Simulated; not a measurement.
# Au4Sn4Ta4, r2SCAN: a self-consistent calculation at fixed positions

Program: an electronic-structure code (development build), plane waves with its own PAW datasets. The cell is a known structure type with other elements put in, then strained and with its atoms displaced. It was generated, and needn't be a real material.

## Input

Lengths are in Å, energies in eV and positions fractional. Keys for the starting density, mixing and convergence are left out.

```yaml
crystal:
  lattice:
    - [7.610685, -0.023918, -0.100423]
    - [-0.025876, 8.269601, 0.104801]
    - [-0.06085, 0.058698, 4.426304]
  atoms:
    - { symbol: Au, position: [0.200033, 0.360337, 0.24694] }
    - { symbol: Au, position: [0.793531, 0.624067, 0.729407] }
    - { symbol: Au, position: [0.697579, 0.127378, 0.25741] }
    - { symbol: Au, position: [0.294839, 0.863226, 0.728729] }
    - { symbol: Sn, position: [0.338141, 0.060232, 0.241123] }
    - { symbol: Sn, position: [0.650402, 0.934783, 0.747278] }
    - { symbol: Sn, position: [0.853924, 0.447222, 0.250357] }
    - { symbol: Sn, position: [0.143541, 0.55043, 0.74954] }
    - { symbol: Ta, position: [0.488993, 0.658348, 0.2693] }
    - { symbol: Ta, position: [0.520118, 0.339954, 0.76197] }
    - { symbol: Ta, position: [0.983057, 0.841422, 0.256595] }
    - { symbol: Ta, position: [0.02178, 0.158597, 0.748584] }
kpoints:
  mp_grid: { grid: [3, 2, 4], shift: [0.0, 0.0, 0.0] }
magnetization:
  spin_polarized: false
scf:
  occupations: { method: gaussian, width: 0.0589 }
  lower_state_search: "off"
hamiltonian:
  pseudopotentials: { kind: paw }
  xc: r2scan
basis:
  ecutwfc: 500
```

## Result

- Free energy: -116577.7833 eV per cell, -9714.8153 eV per atom (its zero depends on the PAW datasets)
- Energy extrapolated to zero smearing: -116577.7765 eV per cell
- Valence electrons: 184
- k-points at the start of the run: 14
- Spin: not polarised

Electrons near each atom are the smooth valence density's integral over a sphere (radii in Å: Au 1.40, Sn 1.40, Ta 1.40). The spheres may overlap, only waves up to 11 Å⁻¹ are summed, and the values aren't ionic charges.

| Atom | Electrons |
|---|---|
| Au 1 | 17.98 |
| Au 2 | 18.00 |
| Au 3 | 17.92 |
| Au 4 | 17.94 |
| Sn 5 | 12.25 |
| Sn 6 | 12.23 |
| Sn 7 | 12.27 |
| Sn 8 | 12.25 |
| Ta 9 | 10.63 |
| Ta 10 | 10.63 |
| Ta 11 | 10.64 |
| Ta 12 | 10.64 |

Long-wave Fourier components of the smooth valence density, as its integral over the cell times exp(-iG·r), in electrons:

| h k l | d, Å | Re | Im |
|---|---|---|---|
| 0 1 0 | 8.267 | -0.57 | -0.34 |
| 1 0 0 | 7.609 | 1.02 | -0.12 |
| 1 -1 0 | 5.615 | -14.1 | -0.94 |
| 1 1 0 | 5.582 | -18.0 | -2.72 |
| 0 0 1 | 4.424 | -4.91 | -0.18 |
| 0 2 0 | 4.134 | 11.4 | 0.21 |
| 0 1 1 | 3.943 | -27.7 | -6.11 |
| 1 0 -1 | 3.870 | 0.57 | -0.91 |
| 0 1 -1 | 3.859 | 27.2 | -2.60 |
| 2 0 0 | 3.804 | -26.3 | -4.07 |
| 1 0 1 | 3.781 | -0.41 | -1.67 |
| 1 -2 0 | 3.641 | -26.3 | 2.60 |
| 1 2 0 | 3.623 | 30.0 | 3.95 |
| 1 -1 -1 | 3.540 | -6.48 | 1.70 |

This state isn't known to be the ground state.
